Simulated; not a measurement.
# Ni2O4Ag2, PBE +U with spin-orbit coupling: a self-consistent calculation at fixed positions

Program: an electronic-structure code (development build), plane waves with its own PAW datasets. The cell is a known structure type with other elements put in, at an estimated volume. It was generated, and needn't be a real material.

## Input

Lengths are in Å, energies in eV and positions fractional. Keys for the starting density, mixing and convergence are left out.

```yaml
crystal:
  lattice:
    - [1.515696, 2.625261, 0.0]
    - [-1.515696, 2.625261, 0.0]
    - [0.0, 0.0, 12.36397]
  atoms:
    - { symbol: Ni, position: [0.0, 0.0, 0.0], spin: 2, spin_axis: [0.5, 0.86603, 0.0] }
    - { symbol: Ni, position: [0.0, 0.0, 0.5], spin: 2, spin_axis: [0.5, 0.86603, 0.0] }
    - { symbol: O, position: [0.33333, 0.33334, 0.08333] }
    - { symbol: O, position: [0.66667, 0.66666, 0.58333] }
    - { symbol: O, position: [0.33333, 0.33334, 0.41667] }
    - { symbol: O, position: [0.66667, 0.66666, 0.91667] }
    - { symbol: Ag, position: [0.33333, 0.33334, 0.25] }
    - { symbol: Ag, position: [0.66667, 0.66666, 0.75] }
kpoints:
  mp_grid: { grid: [7, 7, 2], shift: [0.0, 0.0, 0.5] }
magnetization:
  noncollinear: true
  spin_orbit: true
scf:
  occupations: { method: fermi_dirac, width: 0.0648 }
hamiltonian:
  pseudopotentials: { kind: paw_fr }
  xc: pbe
  hubbard:
    projectors: all-electron-ortho-atomic
    sites: [{ species: Ni, l: d, u_eff: 6.73 }]
basis:
  ecutwfc: 420
```

## Result

- Free energy: -29125.8826 eV per cell, -3640.7353 eV per atom (its zero depends on the PAW datasets)
- Energy extrapolated to zero smearing: -29125.8668 eV per cell
- Valence electrons: 98
- k-points at the start of the run: 49
- Spin: spinor wavefunctions
- Total spin moment of the cell: about (1.0, 1.7, 0.0) μB

Electrons near each atom are the smooth valence density's integral over a sphere (radii in Å: Ni 1.38, O 0.95, Ag 1.40). The spheres may overlap, only waves up to 11 Å⁻¹ are summed, and the values aren't ionic charges. The spin moments are the program's own, under a smooth weight round each atom that overlaps its neighbours', so an atom can show some of a neighbour's spin and they needn't add up to the total.

| Atom | Electrons | Spin moment (x, y, z), μB |
|---|---|---|
| Ni 1 | 17.81 | 0.73, 1.26, 0.00 |
| Ni 2 | 17.81 | 0.73, 1.26, 0.00 |
| O 3 | 5.61 | -0.04, -0.07, 0.00 |
| O 4 | 5.61 | -0.04, -0.07, 0.00 |
| O 5 | 5.61 | -0.04, -0.07, 0.00 |
| O 6 | 5.61 | -0.04, -0.07, 0.00 |
| Ag 7 | 18.13 | -0.07, -0.12, 0.00 |
| Ag 8 | 18.13 | -0.07, -0.12, 0.00 |

Eigenvalues of the Hubbard occupation matrices (spin and orbital together):

- Ni 1 3d: 0.17 0.17 0.94 0.94 1.00 1.00 1.00 1.00 1.00 1.00
- Ni 2 3d: 0.17 0.17 0.94 0.94 1.00 1.00 1.00 1.00 1.00 1.00

Long-wave Fourier components of the smooth valence density, as its integral over the cell times exp(-iG·r), in electrons:

| h k l | d, Å | Re | Im |
|---|---|---|---|
| 0 0 2 | 6.182 | 10.4 | 0.00 |
| 0 0 4 | 3.091 | 43.9 | 0.00 |
| 0 1 0 | 2.625 | 5.79 | 0.00 |
| 1 0 0 | 2.625 | 5.80 | 0.00 |
| 1 1 0 | 2.625 | 5.80 | 0.00 |
| 0 1 1 | 2.568 | -26.0 | 0.00 |
| 0 1 -1 | 2.568 | 26.0 | 0.00 |
| 1 0 1 | 2.568 | -26.0 | 0.00 |
| 1 0 -1 | 2.568 | 26.0 | 0.00 |
| 1 1 1 | 2.568 | 26.0 | 0.00 |
| 1 1 -1 | 2.568 | -26.0 | 0.00 |
| 0 1 2 | 2.416 | 30.6 | 0.00 |
| 0 1 -2 | 2.416 | 30.6 | 0.00 |
| 1 0 2 | 2.416 | 30.6 | 0.00 |

This state isn't known to be the ground state.
